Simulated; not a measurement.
# S2Pd3NaO6, PBEsol: a self-consistent calculation at fixed positions

Program: an electronic-structure code (development build), plane waves with its own PAW datasets. The cell is a known structure type with other elements put in, at an estimated volume. It was generated, and needn't be a real material.

## Input

Lengths are in Å, energies in eV and positions fractional. Keys for the starting density, mixing and convergence are left out.

```yaml
crystal:
  lattice:
    - [2.641992, 4.57606, 0.0]
    - [-2.641992, 4.57606, 0.0]
    - [0.0, 0.0, 6.662454]
  atoms:
    - { symbol: S, position: [0.3333, 0.3334, 0.1975] }
    - { symbol: S, position: [0.6667, 0.6666, 0.8025] }
    - { symbol: Pd, position: [0.3333, 0.3334, 0.6131] }
    - { symbol: Pd, position: [0.6667, 0.6666, 0.3869] }
    - { symbol: Na, position: [0.0, 0.0, 0.5] }
    - { symbol: O, position: [0.1956, 0.1956, 0.2863] }
    - { symbol: O, position: [0.6088, 0.1956, 0.2863] }
    - { symbol: O, position: [0.1956, 0.6088, 0.2863] }
    - { symbol: O, position: [0.3912, 0.8044, 0.7137] }
    - { symbol: O, position: [0.8044, 0.8044, 0.7137] }
    - { symbol: O, position: [0.8044, 0.3912, 0.7137] }
    - { symbol: Pd, position: [0.0, 0.0, 0.0] }
kpoints:
  mp_grid: { grid: [4, 4, 3], shift: [0.0, 0.0, 0.5] }
magnetization:
  spin_polarized: false
scf:
  occupations: { method: fermi_dirac }
  lower_state_search: "off"
hamiltonian:
  pseudopotentials: { kind: paw }
  xc: pbesol
basis:
  ecutwfc: 420
```

## Result

- Free energy: -27316.7284 eV per cell, -2276.3940 eV per atom (its zero depends on the PAW datasets)
- Energy extrapolated to zero smearing: -27316.4979 eV per cell
- Valence electrons: 111
- k-points at the start of the run: 17
- Spin: not polarised

Electrons near each atom are the smooth valence density's integral over a sphere (radii in Å: S 1.32, Pd 1.40, Na 1.40, O 0.95). The spheres may overlap, only waves up to 11 Å⁻¹ are summed, and the values aren't ionic charges.

| Atom | Electrons |
|---|---|
| S 1 | 10.33 |
| S 2 | 10.33 |
| Pd 3 | 16.90 |
| Pd 4 | 16.90 |
| Na 5 | 8.56 |
| O 6 | 6.04 |
| O 7 | 6.04 |
| O 8 | 6.04 |
| O 9 | 6.04 |
| O 10 | 6.04 |
| O 11 | 6.04 |
| Pd 12 | 16.79 |

Long-wave Fourier components of the smooth valence density, as its integral over the cell times exp(-iG·r), in electrons:

| h k l | d, Å | Re | Im |
|---|---|---|---|
| 0 0 1 | 6.662 | -21.1 | 0.00 |
| 0 1 0 | 4.576 | 2.57 | 0.00 |
| 1 1 0 | 4.576 | 2.59 | 0.00 |
| 1 0 0 | 4.576 | 2.59 | 0.00 |
| 0 1 1 | 3.772 | 13.3 | 0.00 |
| 0 1 -1 | 3.772 | 17.8 | 0.00 |
| 1 0 1 | 3.772 | 13.3 | 0.00 |
| 1 0 -1 | 3.772 | 17.8 | 0.00 |
| 1 1 1 | 3.772 | 17.8 | 0.00 |
| 1 1 -1 | 3.772 | 13.3 | 0.00 |
| 0 0 2 | 3.331 | -6.21 | 0.00 |
| 0 1 2 | 2.693 | 1.65 | 0.00 |
| 0 1 -2 | 2.693 | 33.4 | 0.00 |
| 1 0 2 | 2.693 | 1.65 | 0.00 |

This state isn't known to be the ground state.
